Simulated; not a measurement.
# Li4O6Pr2, PBE: a self-consistent calculation at fixed positions

Program: an electronic-structure code (development build), plane waves with its own PAW datasets. The cell is a known structure type with other elements put in, at an estimated volume. It was generated, and needn't be a real material.

## Input

Lengths are in Å, energies in eV and positions fractional. Keys for the starting density, mixing and convergence are left out.

```yaml
crystal:
  lattice:
    - [0.0, 9.01164952, 0.0]
    - [4.84363513, -2.25291238, 0.0]
    - [0.0, 0.0, -3.53585314]
  atoms:
    - { symbol: Li, position: [0.32975, 0.319, 0.5] }
    - { symbol: Li, position: [0.82975, 0.319, 0.5] }
    - { symbol: Li, position: [0.17025, 0.681, 0.5] }
    - { symbol: Li, position: [0.67025, 0.681, 0.5] }
    - { symbol: O, position: [0.25, 0.0, 0.0] }
    - { symbol: O, position: [0.75, 0.0, 0.0] }
    - { symbol: O, position: [0.42845, 0.7138, 0.5] }
    - { symbol: O, position: [0.92845, 0.7138, 0.5] }
    - { symbol: O, position: [0.07155, 0.2862, 0.5] }
    - { symbol: O, position: [0.57155, 0.2862, 0.5] }
    - { symbol: Pr, position: [0.0, 0.0, 0.0], spin: 2.0 }
    - { symbol: Pr, position: [0.5, 0.0, 0.0], spin: -2.0 }
kpoints:
  mp_grid: { grid: [3, 4, 5], shift: [0.0, 0.5, 0.0] }
magnetization:
  spin_polarized: true
scf:
  occupations: { method: fermi_dirac }
hamiltonian:
  pseudopotentials: { kind: paw }
  xc: pbe
basis:
  ecutwfc: 420
```

## Result

- Free energy: -18108.4588 eV per cell, -1509.0382 eV per atom (its zero depends on the PAW datasets)
- Energy extrapolated to zero smearing: -18108.4129 eV per cell
- Valence electrons: 74
- k-points at the start of the run: 18
- Spin: collinear
- Total spin moment of the cell: about 0.0 μB

Electrons near each atom are the smooth valence density's integral over a sphere (radii in Å: Li 1.40, O 0.95, Pr 1.40). The spheres may overlap, only waves up to 11 Å⁻¹ are summed, and the values aren't ionic charges. The spin moments are the program's own, from other spheres that don't overlap.

| Atom | Electrons | Spin moment, μB |
|---|---|---|
| Li 1 | 3.05 | 0.00 |
| Li 2 | 3.05 | 0.00 |
| Li 3 | 3.05 | 0.00 |
| Li 4 | 3.05 | 0.00 |
| O 5 | 5.64 | 0.00 |
| O 6 | 5.64 | 0.00 |
| O 7 | 5.67 | 0.05 |
| O 8 | 5.67 | -0.05 |
| O 9 | 5.67 | -0.05 |
| O 10 | 5.67 | 0.05 |
| Pr 11 | 10.70 | 1.09 |
| Pr 12 | 10.70 | -1.09 |

Long-wave Fourier components of the smooth valence density, as its integral over the cell times exp(-iG·r), in electrons:

| h k l | d, Å | Re | Im |
|---|---|---|---|
| 0 1 0 | 4.844 | 20.1 | 0.00 |
| 2 0 0 | 4.085 | 13.7 | 0.00 |
| 2 -1 0 | 4.085 | 13.7 | 0.00 |
| 0 0 1 | 3.536 | -4.56 | 0.00 |
| 0 1 1 | 2.856 | 26.3 | 0.00 |
| 0 1 -1 | 2.856 | 26.3 | 0.00 |
| 2 0 1 | 2.674 | -5.67 | 0.00 |
| 2 0 -1 | 2.674 | -5.67 | 0.00 |
| 2 -1 1 | 2.674 | -5.67 | 0.00 |
| 2 -1 -1 | 2.674 | -5.67 | 0.00 |
| 2 1 0 | 2.625 | -7.13 | 0.00 |
| 2 -2 0 | 2.625 | -7.13 | 0.00 |
| 0 2 0 | 2.422 | -2.60 | 0.00 |
| 4 -1 0 | 2.253 | 34.1 | 0.00 |

This state isn't known to be the ground state. An open f shell has many self-consistent states, and a run often ends in a higher one.
